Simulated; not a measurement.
# K2F6CoNa, HSE06: a self-consistent calculation at fixed positions

Program: an electronic-structure code (development build), plane waves with its own PAW datasets. The cell is a known structure type with other elements put in, then strained and with its atoms displaced. It was generated, and needn't be a real material.

## Input

Lengths are in Å, energies in eV and positions fractional. Keys for the starting density, mixing and convergence are left out.

```yaml
crystal:
  lattice:
    - [0.081357, 4.184205, 4.278979]
    - [4.296037, 0.03308, 4.327255]
    - [4.271644, 4.208089, 0.057473]
  atoms:
    - { symbol: K, position: [0.251699, 0.261622, 0.237337] }
    - { symbol: K, position: [0.746853, 0.757048, 0.751175] }
    - { symbol: F, position: [0.752554, 0.247989, 0.242878] }
    - { symbol: F, position: [0.246495, 0.771373, 0.226097] }
    - { symbol: F, position: [0.238735, 0.763553, 0.762103] }
    - { symbol: F, position: [0.756673, 0.240604, 0.761725] }
    - { symbol: F, position: [0.240694, 0.227516, 0.771358] }
    - { symbol: F, position: [0.767733, 0.748849, 0.241092] }
    - { symbol: Co, position: [0.01437, 0.000498, 0.001484] }
    - { symbol: Na, position: [0.517651, 0.497136, 0.51131] }
kpoints:
  mp_grid: { grid: [2, 2, 2], shift: [0, 0, 0] }
magnetization:
  spin_polarized: false
scf:
  occupations: { method: gaussian, width: 0.0225 }
hamiltonian:
  pseudopotentials: { kind: paw }
  xc: hse06
basis:
  ecutwfc: 420
```

## Result

The hybrid ran on the mesh above. Its free energy and density were then corrected to a 4×4×4 mesh, by adding the change that a PBE run showed between the two meshes.

- Free energy: -14544.9472 eV per cell, -1454.4947 eV per atom (its zero depends on the PAW datasets)
- Valence electrons: 86
- k-points at the start of the run: 8
- Spin: not polarised

Electrons near each atom are the smooth valence density's integral over a sphere (radii in Å: K 1.40, F 0.96, Co 1.39, Na 1.40). The spheres may overlap, only waves up to 11 Å⁻¹ are summed, and the values aren't ionic charges.

| Atom | Electrons |
|---|---|
| K 1 | 7.81 |
| K 2 | 7.80 |
| F 3 | 6.69 |
| F 4 | 6.71 |
| F 5 | 6.70 |
| F 6 | 6.71 |
| F 7 | 6.71 |
| F 8 | 6.70 |
| Co 9 | 16.50 |
| Na 10 | 8.63 |

Long-wave Fourier components of the smooth valence density, as its integral over the cell times exp(-iG·r), in electrons:

| h k l | d, Å | Re | Im |
|---|---|---|---|
| 1 1 1 | 4.952 | 8.89 | -0.18 |
| 0 1 0 | 4.900 | 9.39 | -0.18 |
| 0 0 1 | 4.865 | 10.9 | 0.41 |
| 1 0 0 | 4.828 | 8.65 | -0.39 |
| 1 1 0 | 4.273 | 21.3 | -2.63 |
| 0 1 1 | 4.242 | 21.3 | 0.84 |
| 1 0 1 | 4.179 | 21.1 | -4.30 |
| 1 2 1 | 3.049 | 18.1 | -3.85 |
| 1 1 2 | 2.997 | 17.9 | -2.97 |
| 2 1 1 | 2.991 | 17.6 | -3.89 |
| 0 1 -1 | 2.985 | 18.3 | -0.93 |
| 1 0 -1 | 2.974 | 18.0 | -2.73 |
| 1 -1 0 | 2.957 | 17.8 | -3.41 |
| 2 2 1 | 2.592 | 3.40 | -0.75 |

This state isn't known to be the ground state.
